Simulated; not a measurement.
# NaF11Hg2Os, LDA: a self-consistent calculation at fixed positions

Program: an electronic-structure code (development build), plane waves with its own PAW datasets. The cell is a known structure type with other elements put in, then strained and with its atoms displaced. It was generated, and needn't be a real material.

## Input

Lengths are in Å, energies in eV and positions fractional. Keys for the starting density, mixing and convergence are left out.

```yaml
crystal:
  lattice:
    - [6.082749, -1.938388, 5.217388]
    - [-0.846924, 5.739594, 0.061572]
    - [-2.341529, -1.942058, 5.257167]
  atoms:
    - { symbol: Na, position: [0.997844, 0.999665, 0.00493] }
    - { symbol: F, position: [0.353359, 0.745627, 0.254955] }
    - { symbol: F, position: [0.655348, 0.262259, 0.737989] }
    - { symbol: F, position: [0.498084, 0.502647, 0.504077] }
    - { symbol: F, position: [0.695335, 0.198386, 0.223591] }
    - { symbol: F, position: [0.297469, 0.799348, 0.782259] }
    - { symbol: Hg, position: [0.235163, 0.507564, 0.492815] }
    - { symbol: Hg, position: [0.766318, 0.499995, 0.502835] }
    - { symbol: Os, position: [0.499158, 0.999342, 0.00618] }
    - { symbol: F, position: [0.003213, 0.324377, 0.336355] }
    - { symbol: F, position: [0.001094, 0.666071, 0.67332] }
    - { symbol: F, position: [0.306329, 0.221512, 0.202975] }
    - { symbol: F, position: [0.699758, 0.778855, 0.791411] }
    - { symbol: F, position: [0.112997, 0.269058, 0.741392] }
    - { symbol: F, position: [0.888297, 0.737536, 0.276811] }
kpoints:
  mp_grid: { grid: [3, 4, 3], shift: [0.0, 0.5, 0.0] }
magnetization:
  spin_polarized: false
scf:
  occupations: { method: gaussian, width: 0.0572 }
  lower_state_search: "off"
hamiltonian:
  pseudopotentials: { kind: paw }
  xc: lda
basis:
  ecutwfc: 420
```

## Result

- Free energy: -48345.8084 eV per cell, -3223.0539 eV per atom (its zero depends on the PAW datasets)
- Energy extrapolated to zero smearing: -48345.7707 eV per cell
- Valence electrons: 142
- k-points at the start of the run: 18
- Spin: not polarised

Electrons near each atom are the smooth valence density's integral over a sphere (radii in Å: Na 1.40, F 0.96, Hg 1.40, Os 1.40). The spheres may overlap, only waves up to 11 Å⁻¹ are summed, and the values aren't ionic charges.

| Atom | Electrons |
|---|---|
| Na 1 | 8.24 |
| F 2 | 6.63 |
| F 3 | 6.62 |
| F 4 | 6.60 |
| F 5 | 6.57 |
| F 6 | 6.56 |
| Hg 7 | 18.63 |
| Hg 8 | 18.70 |
| Os 9 | 13.92 |
| F 10 | 6.60 |
| F 11 | 6.60 |
| F 12 | 6.58 |
| F 13 | 6.59 |
| F 14 | 6.59 |
| F 15 | 6.63 |

Long-wave Fourier components of the smooth valence density, as its integral over the cell times exp(-iG·r), in electrons:

| h k l | d, Å | Re | Im |
|---|---|---|---|
| 1 0 0 | 7.464 | -1.57 | -0.10 |
| 0 0 1 | 5.646 | -22.3 | -0.69 |
| 0 1 0 | 5.403 | -21.2 | 0.82 |
| 1 0 1 | 5.265 | -13.3 | 0.13 |
| 1 -1 0 | 5.085 | -12.6 | 0.23 |
| 1 -1 1 | 4.633 | -1.37 | 0.12 |
| 0 1 -1 | 4.247 | 67.9 | 0.62 |
| 1 0 -1 | 3.998 | -6.30 | -1.84 |
| 1 1 0 | 3.900 | -6.40 | 0.16 |
| 2 0 0 | 3.732 | -13.0 | 0.49 |
| 2 -1 1 | 3.685 | -14.0 | -1.93 |
| 0 1 1 | 3.632 | 47.7 | -2.09 |
| 2 0 1 | 3.611 | 51.2 | -1.30 |
| 2 -1 0 | 3.558 | 50.4 | 0.99 |

This state isn't known to be the ground state.
